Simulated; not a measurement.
# NaCd4As3, a composed functional: a self-consistent calculation at fixed positions

Program: an electronic-structure code (development build), plane waves with its own PAW datasets. The cell is a known structure type with other elements put in, then strained and with its atoms displaced. It was generated, and needn't be a real material.

## Input

Lengths are in Å, energies in eV and positions fractional. Keys for the starting density, mixing and convergence are left out.

```yaml
crystal:
  lattice:
    - [4.201975, 0.039439, 0.097691]
    - [-2.066833, 3.71239, -0.074422]
    - [-1.820768, 1.143044, 11.725285]
  atoms:
    - { symbol: Na, position: [0.47667, 0.505839, 0.503459] }
    - { symbol: Cd, position: [0.115021, 0.96991, 0.259499] }
    - { symbol: Cd, position: [0.930896, 0.135621, 0.749248] }
    - { symbol: Cd, position: [0.311564, 0.702514, 0.910993] }
    - { symbol: Cd, position: [0.707701, 0.325164, 0.098485] }
    - { symbol: As, position: [0.243572, 0.74117, 0.711104] }
    - { symbol: As, position: [0.75937, 0.225889, 0.303824] }
    - { symbol: As, position: [0.993985, 0.989215, 0.007173] }
kpoints:
  mp_grid: { grid: [5, 5, 2], shift: [0.0, 0.0, 0.0] }
magnetization:
  spin_polarized: false
scf:
  occupations: { method: fermi_dirac }
  lower_state_search: "off"
hamiltonian:
  pseudopotentials: { kind: paw }
  xc: { exchange: { rpw86: 0.78, rpbe: 0.22 }, correlation: pbe }
basis:
  ecutwfc: 420
```

## Result

- Free energy: -49312.7150 eV per cell, -6164.0894 eV per atom (its zero depends on the PAW datasets)
- Energy extrapolated to zero smearing: -49312.7027 eV per cell
- Valence electrons: 134
- k-points at the start of the run: 26
- Spin: not polarised

Electrons near each atom are the smooth valence density's integral over a sphere (radii in Å: Na 1.40, Cd 1.40, As 1.40). The spheres may overlap, only waves up to 11 Å⁻¹ are summed, and the values aren't ionic charges.

| Atom | Electrons |
|---|---|
| Na 1 | 8.14 |
| Cd 2 | 19.01 |
| Cd 3 | 19.03 |
| Cd 4 | 18.98 |
| Cd 5 | 18.96 |
| As 6 | 14.50 |
| As 7 | 14.44 |
| As 8 | 14.29 |

Long-wave Fourier components of the smooth valence density, as its integral over the cell times exp(-iG·r), in electrons:

| h k l | d, Å | Re | Im |
|---|---|---|---|
| 0 0 1 | 11.772 | 28.4 | -1.01 |
| 0 0 2 | 5.886 | -22.9 | 1.70 |
| 0 0 3 | 3.924 | 19.3 | -3.36 |
| 0 1 0 | 3.716 | 18.9 | -6.39 |
| 1 0 0 | 3.682 | 20.9 | -3.66 |
| 0 1 1 | 3.640 | -15.1 | -3.47 |
| 1 -1 -1 | 3.593 | 26.3 | 3.54 |
| 1 -1 0 | 3.589 | -13.4 | 5.41 |
| 1 0 -1 | 3.587 | -11.9 | 0.21 |
| 0 1 -1 | 3.455 | 29.8 | 8.51 |
| 1 0 1 | 3.445 | 29.7 | 1.81 |
| 1 -1 -2 | 3.303 | 31.2 | -0.88 |
| 1 -1 1 | 3.292 | -41.7 | -7.21 |
| 0 1 2 | 3.280 | -37.0 | 14.2 |

This state isn't known to be the ground state.
